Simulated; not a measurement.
# NaSn2As2, LDA: a self-consistent calculation at fixed positions

Program: an electronic-structure code (development build), plane waves with its own PAW datasets. The cell is a known structure type with other elements put in, at an estimated volume, with no exact symmetry. It was generated, and needn't be a real material.

## Input

Lengths are in Å, energies in eV and positions fractional. Keys for the starting density, mixing and convergence are left out.

```yaml
crystal:
  lattice:
    - [3.96331226, 0.16683645, -0.08690818]
    - [-1.83717109, 3.42863611, 0.04202167]
    - [-2.13294727, 1.08346519, 8.87314304]
  atoms:
    - { symbol: Na, position: [0.960267, 0.965169, 0.969186] }
    - { symbol: Sn, position: [0.254901, 0.803199, 0.600577] }
    - { symbol: Sn, position: [0.841628, 0.273268, 0.376571] }
    - { symbol: As, position: [0.368447, 0.668724, 0.22199] }
    - { symbol: As, position: [0.623473, 0.388931, 0.773828] }
kpoints:
  mp_grid: { grid: [5, 5, 2], shift: [0.0, 0.5, 0.5] }
magnetization:
  spin_polarized: false
scf:
  occupations: { method: fermi_dirac }
  lower_state_search: "off"
hamiltonian:
  pseudopotentials: { kind: paw }
  xc: lda
basis:
  ecutwfc: 420
```

## Result

- Free energy: -22773.6854 eV per cell, -4554.7371 eV per atom (its zero depends on the PAW datasets)
- Energy extrapolated to zero smearing: -22773.6565 eV per cell
- Valence electrons: 67
- k-points at the start of the run: 25
- Spin: not polarised

Electrons near each atom are the smooth valence density's integral over a sphere (radii in Å: Na 1.40, Sn 1.40, As 1.40). The spheres may overlap, only waves up to 11 Å⁻¹ are summed, and the values aren't ionic charges.

| Atom | Electrons |
|---|---|
| Na 1 | 8.34 |
| Sn 2 | 12.28 |
| Sn 3 | 12.33 |
| As 4 | 14.05 |
| As 5 | 14.04 |

Long-wave Fourier components of the smooth valence density, as the integral over the cell of the density times exp(-iG·r), in electrons:

| h k l | d, Å | Re | Im |
|---|---|---|---|
| 0 0 1 | 8.824 | -6.71 | 0.30 |
| 0 0 2 | 4.412 | -12.8 | 2.75 |
| 1 0 0 | 3.520 | -3.89 | -0.13 |
| 1 0 -1 | 3.481 | 6.06 | 6.05 |
| 0 1 0 | 3.472 | -5.33 | 3.64 |
| 0 1 1 | 3.388 | 7.80 | 2.57 |
| 1 -1 -1 | 3.315 | -5.82 | -6.38 |
| 1 -1 0 | 3.196 | -11.4 | 0.71 |
| 0 1 -1 | 3.093 | -1.63 | 0.68 |
| 1 0 1 | 3.092 | -4.09 | 0.64 |
| 1 -1 -2 | 3.018 | 5.17 | -3.77 |
| 1 0 -2 | 3.015 | 39.2 | -7.95 |
| 0 0 3 | 2.941 | 4.17 | 4.97 |
| 0 1 2 | 2.924 | 37.8 | -0.38 |

This state isn't known to be the ground state.
